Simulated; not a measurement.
# BaNa2P2O8, r2SCAN: a self-consistent calculation at fixed positions

Program: an electronic-structure code (development build), plane waves with its own PAW datasets. The cell is a known structure type with other elements put in, at an estimated volume, with no exact symmetry. It was generated, and needn't be a real material.

## Input

Lengths are in Å, energies in eV and positions fractional. Keys for the starting density, mixing and convergence are left out.

```yaml
crystal:
  lattice:
    - [5.08616082, -0.04638712, -0.04746187]
    - [-2.58325298, 4.32792169, 0.00660845]
    - [-2.63211552, 1.42658833, 8.41097183]
  atoms:
    - { symbol: Ba, position: [0.058092, 0.009956, 0.015617] }
    - { symbol: Na, position: [0.171701, 0.820558, 0.522743] }
    - { symbol: Na, position: [0.826794, 0.16806, 0.4874] }
    - { symbol: P, position: [0.566871, 0.405354, 0.738638] }
    - { symbol: P, position: [0.45746, 0.630101, 0.279834] }
    - { symbol: O, position: [0.634524, 0.374629, 0.914117] }
    - { symbol: O, position: [0.37025, 0.648841, 0.085354] }
    - { symbol: O, position: [0.583717, 0.190215, 0.651912] }
    - { symbol: O, position: [0.832214, 0.739142, 0.656377] }
    - { symbol: O, position: [0.253207, 0.458371, 0.655776] }
    - { symbol: O, position: [0.449839, 0.887899, 0.353896] }
    - { symbol: O, position: [0.146354, 0.262711, 0.330772] }
    - { symbol: O, position: [0.750552, 0.596337, 0.335337] }
kpoints:
  mp_grid: { grid: [4, 4, 2], shift: [0.0, 0.0, 0.5] }
magnetization:
  spin_polarized: false
scf:
  occupations: { method: fermi_dirac }
  lower_state_search: "off"
hamiltonian:
  pseudopotentials: { kind: paw }
  xc: r2scan
basis:
  ecutwfc: 500
```

## Result

- Free energy: -15014.8450 eV per cell, -1154.9881 eV per atom (its zero depends on the PAW datasets)
- Energy extrapolated to zero smearing: -15014.6516 eV per cell
- Valence electrons: 86
- k-points at the start of the run: 16
- Spin: not polarised

Electrons near each atom are the smooth valence density's integral over a sphere (radii in Å: Ba 1.40, Na 1.40, P 1.39, O 0.95). The spheres may overlap, only waves up to 11 Å⁻¹ are summed, and the values aren't ionic charges.

| Atom | Electrons |
|---|---|
| Ba 1 | 7.26 |
| Na 2 | 8.77 |
| Na 3 | 8.83 |
| P 4 | 8.98 |
| P 5 | 8.16 |
| O 6 | 5.93 |
| O 7 | 5.74 |
| O 8 | 5.82 |
| O 9 | 5.70 |
| O 10 | 5.71 |
| O 11 | 5.77 |
| O 12 | 5.60 |
| O 13 | 5.89 |

Long-wave Fourier components of the smooth valence density, as its integral over the cell times exp(-iG·r), in electrons:

| h k l | d, Å | Re | Im |
|---|---|---|---|
| 0 0 1 | 8.392 | -18.9 | -0.53 |
| 1 -1 -1 | 4.357 | -1.96 | -1.36 |
| 1 0 0 | 4.266 | -3.86 | -0.03 |
| 0 1 0 | 4.248 | -2.77 | 1.03 |
| 0 0 2 | 4.196 | 7.53 | -1.91 |
| 1 -1 0 | 4.150 | 1.53 | -1.26 |
| 1 0 -1 | 4.131 | 1.57 | -2.06 |
| 0 1 1 | 4.063 | 2.03 | -3.77 |
| 1 -1 -2 | 3.634 | -12.1 | -1.07 |
| 0 1 -1 | 3.566 | -11.9 | 2.21 |
| 1 0 1 | 3.542 | -10.9 | -2.79 |
| 1 0 -2 | 3.321 | 17.3 | -0.38 |
| 1 -1 1 | 3.300 | 19.9 | -2.58 |
| 0 1 2 | 3.259 | 18.1 | 1.17 |

This state isn't known to be the ground state.
